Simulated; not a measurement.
# Hg2Ba2O6, a composed functional: a self-consistent calculation at fixed positions

Program: an electronic-structure code (development build), plane waves with its own PAW datasets. The cell is a known structure type with other elements put in, then strained and with its atoms displaced. It was generated, and needn't be a real material.

## Input

Lengths are in Å, energies in eV and positions fractional. Keys for the starting density, mixing and convergence are left out.

```yaml
crystal:
  lattice:
    - [-0.018416, 5.923047, 0.063093]
    - [2.983707, -2.926211, 4.168215]
    - [2.950569, 2.907657, -4.140728]
  atoms:
    - { symbol: Hg, position: [0.004354, 0.989723, 0.986534] }
    - { symbol: Hg, position: [0.505728, 0.497363, 0.492649] }
    - { symbol: Ba, position: [0.257817, 0.762256, 0.249654] }
    - { symbol: Ba, position: [0.747477, 0.236433, 0.749947] }
    - { symbol: O, position: [0.242429, 0.233981, 0.288866] }
    - { symbol: O, position: [0.285817, 0.772379, 0.696663] }
    - { symbol: O, position: [0.780524, 0.781182, 0.710654] }
    - { symbol: O, position: [0.707946, 0.231608, 0.293561] }
    - { symbol: O, position: [0.260978, 0.31323, 0.795278] }
    - { symbol: O, position: [0.726577, 0.675738, 0.199708] }
kpoints:
  mp_grid: { grid: [2, 2, 2], shift: [0, 0, 0] }
magnetization:
  spin_polarized: false
scf:
  occupations: { method: fermi_dirac }
hamiltonian:
  pseudopotentials: { kind: paw }
  xc:
    exchange: pbe
    correlation: pbe
    exx: { coeff: 0.146, omega: 0.268 }
basis:
  ecutwfc: 420
```

## Result

The hybrid ran on the mesh above. Its free energy and density were then corrected to a 4×4×4 mesh, by adding the change that a PBE run showed between the two meshes.

- Free energy: -42933.2451 eV per cell, -4293.3245 eV per atom (its zero depends on the PAW datasets)
- Valence electrons: 96
- k-points at the start of the run: 8
- Spin: not polarised

Electrons near each atom are the smooth valence density's integral over a sphere (radii in Å: Hg 1.40, Ba 1.40, O 0.95). The spheres may overlap, only waves up to 11 Å⁻¹ are summed, and the values aren't ionic charges.

| Atom | Electrons |
|---|---|
| Hg 1 | 18.69 |
| Hg 2 | 19.23 |
| Ba 3 | 7.39 |
| Ba 4 | 7.39 |
| O 5 | 5.63 |
| O 6 | 5.62 |
| O 7 | 5.63 |
| O 8 | 5.62 |
| O 9 | 5.61 |
| O 10 | 5.63 |

Long-wave Fourier components of the smooth valence density, as its integral over the cell times exp(-iG·r), in electrons:

| h k l | d, Å | Re | Im |
|---|---|---|---|
| 1 0 0 | 4.884 | -2.85 | -0.06 |
| 0 1 0 | 4.856 | -0.48 | 0.52 |
| 0 0 1 | 4.826 | -2.64 | 0.58 |
| 1 -1 1 | 4.787 | -1.69 | 0.20 |
| 1 -1 0 | 4.205 | 29.4 | -2.51 |
| 0 1 -1 | 4.185 | 28.1 | -1.87 |
| 1 0 1 | 4.179 | 29.0 | 2.98 |
| 1 1 0 | 2.986 | 23.4 | 0.66 |
| 1 0 -1 | 2.982 | 23.1 | -3.23 |
| 0 1 1 | 2.967 | 19.9 | 3.19 |
| 2 -1 1 | 2.961 | 22.2 | -0.56 |
| 1 -2 1 | 2.951 | 22.5 | -1.63 |
| 1 -1 2 | 2.928 | 22.2 | 1.86 |
| 1 1 -1 | 2.545 | 1.50 | -0.06 |

This state isn't known to be the ground state.
